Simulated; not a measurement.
# Ti10Ga6, r2SCAN: a self-consistent calculation at fixed positions

Program: an electronic-structure code (development build), plane waves with its own PAW datasets. The cell is strained, with displaced atoms. It was generated, and needn't be a real material.

## Input

Lengths are in Å, energies in eV and positions fractional. Keys for the starting density, mixing and convergence are left out.

```yaml
crystal:
  lattice:
    - [7.572553, 0.018924, -0.015793]
    - [-3.769888, 6.566709, 0.036366]
    - [-0.010983, 0.022861, 5.317865]
  atoms:
    - { symbol: Ti, position: [0.272094, 0.013619, 0.230972] }
    - { symbol: Ti, position: [0.244665, 0.24173, 0.754418] }
    - { symbol: Ti, position: [0.983459, 0.234783, 0.25805] }
    - { symbol: Ti, position: [0.745326, 0.98835, 0.724637] }
    - { symbol: Ti, position: [0.77809, 0.775349, 0.274464] }
    - { symbol: Ti, position: [0.007036, 0.776933, 0.743905] }
    - { symbol: Ga, position: [0.601368, 0.006759, 0.279888] }
    - { symbol: Ga, position: [0.612033, 0.614719, 0.757785] }
    - { symbol: Ga, position: [0.994169, 0.601555, 0.237471] }
    - { symbol: Ga, position: [0.395242, 0.010205, 0.731222] }
    - { symbol: Ga, position: [0.383067, 0.391696, 0.240193] }
    - { symbol: Ga, position: [0.033859, 0.412468, 0.762534] }
    - { symbol: Ti, position: [0.314094, 0.663895, 0.005277] }
    - { symbol: Ti, position: [0.643869, 0.301165, 0.515811] }
    - { symbol: Ti, position: [0.668351, 0.324123, 0.992462] }
    - { symbol: Ti, position: [0.334003, 0.692714, 0.496593] }
kpoints:
  mp_grid: { grid: [3, 3, 4], shift: [0.0, 0.0, 0.0] }
magnetization:
  spin_polarized: false
scf:
  occupations: { method: tetrahedron }
  lower_state_search: "off"
hamiltonian:
  pseudopotentials: { kind: paw }
  xc: r2scan
basis:
  ecutwfc: 500
```

## Result

- Free energy: -47791.0181 eV per cell, -2986.9386 eV per atom (its zero depends on the PAW datasets)
- Valence electrons: 198
- k-points at the start of the run: 19
- Spin: not polarised

Electrons near each atom are the smooth valence density's integral over a sphere (radii in Å: Ti 1.40, Ga 1.40). The spheres may overlap, only waves up to 11 Å⁻¹ are summed, and the values aren't ionic charges.

| Atom | Electrons |
|---|---|
| Ti 1 | 10.83 |
| Ti 2 | 10.78 |
| Ti 3 | 10.74 |
| Ti 4 | 10.80 |
| Ti 5 | 10.69 |
| Ti 6 | 10.73 |
| Ga 7 | 12.64 |
| Ga 8 | 12.37 |
| Ga 9 | 12.41 |
| Ga 10 | 12.68 |
| Ga 11 | 12.35 |
| Ga 12 | 12.47 |
| Ti 13 | 11.04 |
| Ti 14 | 11.07 |
| Ti 15 | 10.98 |
| Ti 16 | 11.06 |

Long-wave Fourier components of the smooth valence density, as its integral over the cell times exp(-iG·r), in electrons:

| h k l | d, Å | Re | Im |
|---|---|---|---|
| 1 0 0 | 6.577 | -13.1 | -3.36 |
| 0 1 0 | 6.576 | -5.25 | -0.93 |
| 1 -1 0 | 6.548 | -15.3 | -0.71 |
| 0 0 1 | 5.318 | -2.95 | 1.12 |
| 0 1 1 | 4.152 | -10.3 | -2.53 |
| 1 -1 -1 | 4.144 | 0.64 | -5.62 |
| 1 0 1 | 4.136 | 5.48 | -5.75 |
| 1 0 -1 | 4.134 | 3.27 | -3.35 |
| 0 1 -1 | 4.117 | -7.45 | -1.05 |
| 1 -1 1 | 4.112 | 2.42 | 0.65 |
| 1 1 0 | 3.802 | -13.7 | 8.51 |
| 2 -1 0 | 3.786 | -4.75 | 6.34 |
| 1 -2 0 | 3.786 | -6.66 | -4.35 |
| 2 0 0 | 3.288 | -4.21 | -0.17 |

This state isn't known to be the ground state.
